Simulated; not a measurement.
# H3AlK, PBE: a self-consistent calculation at fixed positions

Program: an electronic-structure code (development build), plane waves with its own PAW datasets. The cell is a known structure type with other elements put in, then strained and with its atoms displaced. It was generated, and needn't be a real material.

## Input

Lengths are in Å, energies in eV and positions fractional. Keys for the starting density, mixing and convergence are left out.

```yaml
crystal:
  lattice:
    - [4.093451, -0.022501, 0.000722]
    - [-0.022501, 4.039408, 0.008991]
    - [0.000722, 0.008991, 4.090264]
  atoms:
    - { symbol: H, position: [0.009044, 0.459545, 0.468467] }
    - { symbol: H, position: [0.430535, 0.016004, 0.472801] }
    - { symbol: H, position: [0.413921, 0.5478, 0.039265] }
    - { symbol: Al, position: [0.548522, 0.475205, 0.542463] }
    - { symbol: K, position: [0.986221, 0.990519, 0.966749] }
kpoints:
  mp_grid: { grid: [5, 5, 5], shift: [0.5, 0.5, 0.0] }
magnetization:
  spin_polarized: false
scf:
  occupations: { method: cold, width: 0.1632 }
  lower_state_search: "off"
hamiltonian:
  pseudopotentials: { kind: paw }
  xc: pbe
basis:
  ecutwfc: 420
```

## Result

- Free energy: -2122.2159 eV per cell, -424.4432 eV per atom (its zero depends on the PAW datasets)
- Energy extrapolated to zero smearing: -2122.2142 eV per cell
- Valence electrons: 15
- k-points at the start of the run: 63
- Spin: not polarised

Electrons near each atom are the smooth valence density's integral over a sphere (radii in Å: H 0.66, Al 1.40, K 1.40). The spheres may overlap, only waves up to 11 Å⁻¹ are summed, and the values aren't ionic charges.

| Atom | Electrons |
|---|---|
| H 1 | 0.62 |
| H 2 | 0.61 |
| H 3 | 0.60 |
| Al 4 | 1.92 |
| K 5 | 7.87 |

Long-wave Fourier components of the smooth valence density, as its integral over the cell times exp(-iG·r), in electrons:

| h k l | d, Å | Re | Im |
|---|---|---|---|
| 1 0 0 | 4.093 | 4.46 | 0.01 |
| 0 0 1 | 4.090 | 4.14 | 1.10 |
| 0 1 0 | 4.039 | 4.28 | 0.15 |
| 1 0 1 | 2.894 | 4.18 | 1.28 |
| 1 0 -1 | 2.893 | 4.72 | -0.75 |
| 1 -1 0 | 2.891 | 4.42 | 0.34 |
| 0 1 1 | 2.880 | 4.39 | 1.89 |
| 0 1 -1 | 2.868 | 4.45 | -0.27 |
| 1 1 0 | 2.859 | 4.44 | 0.43 |
| 1 -1 -1 | 2.364 | 5.11 | -0.23 |
| 1 -1 1 | 2.358 | 5.26 | 1.59 |
| 1 1 1 | 2.347 | 5.19 | 1.84 |
| 1 1 -1 | 2.340 | 5.42 | 0.11 |
| 2 0 0 | 2.047 | 4.00 | 1.33 |

This state isn't known to be the ground state.
